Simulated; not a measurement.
# Ce2Si2O7Br, PBE: a self-consistent calculation at fixed positions

Program: an electronic-structure code (development build), plane waves with its own PAW datasets. The cell is a crystal's, with a point defect. It was generated, and needn't be a real material.

## Input

Lengths are in Å, energies in eV and positions fractional. Keys for the starting density, mixing and convergence are left out.

```yaml
crystal:
  lattice:
    - [-3.662053, 3.717137, 3.328692]
    - [3.59257, -3.659345, 3.185781]
    - [3.671278, 3.668571, -3.2638]
  atoms:
    - { symbol: Ce, position: [0.905225, 0.147016, 0.768055] }
    - { symbol: Ce, position: [0.131693, 0.878242, 0.226484] }
    - { symbol: Si, position: [0.416781, 0.604877, 0.738944] }
    - { symbol: Si, position: [0.675428, 0.399063, 0.27446] }
    - { symbol: O, position: [0.219541, 0.157645, 0.054675] }
    - { symbol: O, position: [0.220234, 0.613279, 0.912903] }
    - { symbol: O, position: [0.642817, 0.210067, 0.413691] }
    - { symbol: O, position: [0.201198, 0.284914, 0.565948] }
    - { symbol: O, position: [0.742318, 0.81547, 0.931489] }
    - { symbol: O, position: [0.822052, 0.753352, 0.424053] }
    - { symbol: Br, position: [0.344698, 0.749865, 0.527298] }
    - { symbol: O, position: [0.808747, 0.397928, 0.092916] }
kpoints:
  mp_grid: { grid: [4, 4, 4], shift: [0.0, 0.0, 0.0] }
magnetization:
  spin_polarized: false
scf:
  occupations: { method: fermi_dirac }
  lower_state_search: "off"
hamiltonian:
  pseudopotentials: { kind: paw }
  xc: pbe
basis:
  ecutwfc: 420
```

## Result

- Free energy: -21187.9497 eV per cell, -1765.6625 eV per atom (its zero depends on the PAW datasets)
- Energy extrapolated to zero smearing: -21187.7597 eV per cell
- Valence electrons: 81
- k-points at the start of the run: 36
- Spin: not polarised

Electrons near each atom are the smooth valence density's integral over a sphere (radii in Å: Ce 1.40, Si 1.40, O 0.95, Br 1.40). The spheres may overlap, only waves up to 11 Å⁻¹ are summed, and the values aren't ionic charges.

| Atom | Electrons |
|---|---|
| Ce 1 | 9.38 |
| Ce 2 | 9.47 |
| Si 3 | 6.82 |
| Si 4 | 6.21 |
| O 5 | 5.66 |
| O 6 | 5.70 |
| O 7 | 5.81 |
| O 8 | 5.86 |
| O 9 | 5.81 |
| O 10 | 5.73 |
| Br 11 | 6.80 |
| O 12 | 5.87 |

Long-wave Fourier components of the smooth valence density, as its integral over the cell times exp(-iG·r), in electrons:

| h k l | d, Å | Re | Im |
|---|---|---|---|
| 0 0 1 | 5.185 | 1.45 | -1.95 |
| 1 -1 0 | 5.171 | 2.35 | 1.86 |
| 1 0 0 | 4.928 | 10.7 | -0.88 |
| 1 0 -1 | 4.901 | 5.36 | -0.38 |
| 0 1 -1 | 4.842 | -3.55 | 2.54 |
| 0 1 0 | 4.798 | 3.85 | -0.24 |
| 1 -1 1 | 3.692 | -22.5 | 3.16 |
| 1 -1 -1 | 3.631 | 23.2 | -3.50 |
| 1 1 -1 | 3.256 | 2.04 | -3.83 |
| 2 -1 0 | 2.966 | 8.65 | -2.03 |
| 1 0 1 | 2.947 | 7.21 | -0.73 |
| 2 -1 -1 | 2.944 | -1.42 | 1.69 |
| 0 1 -2 | 2.933 | 6.32 | -0.88 |
| 1 0 -2 | 2.930 | 5.98 | 1.23 |

This state isn't known to be the ground state.
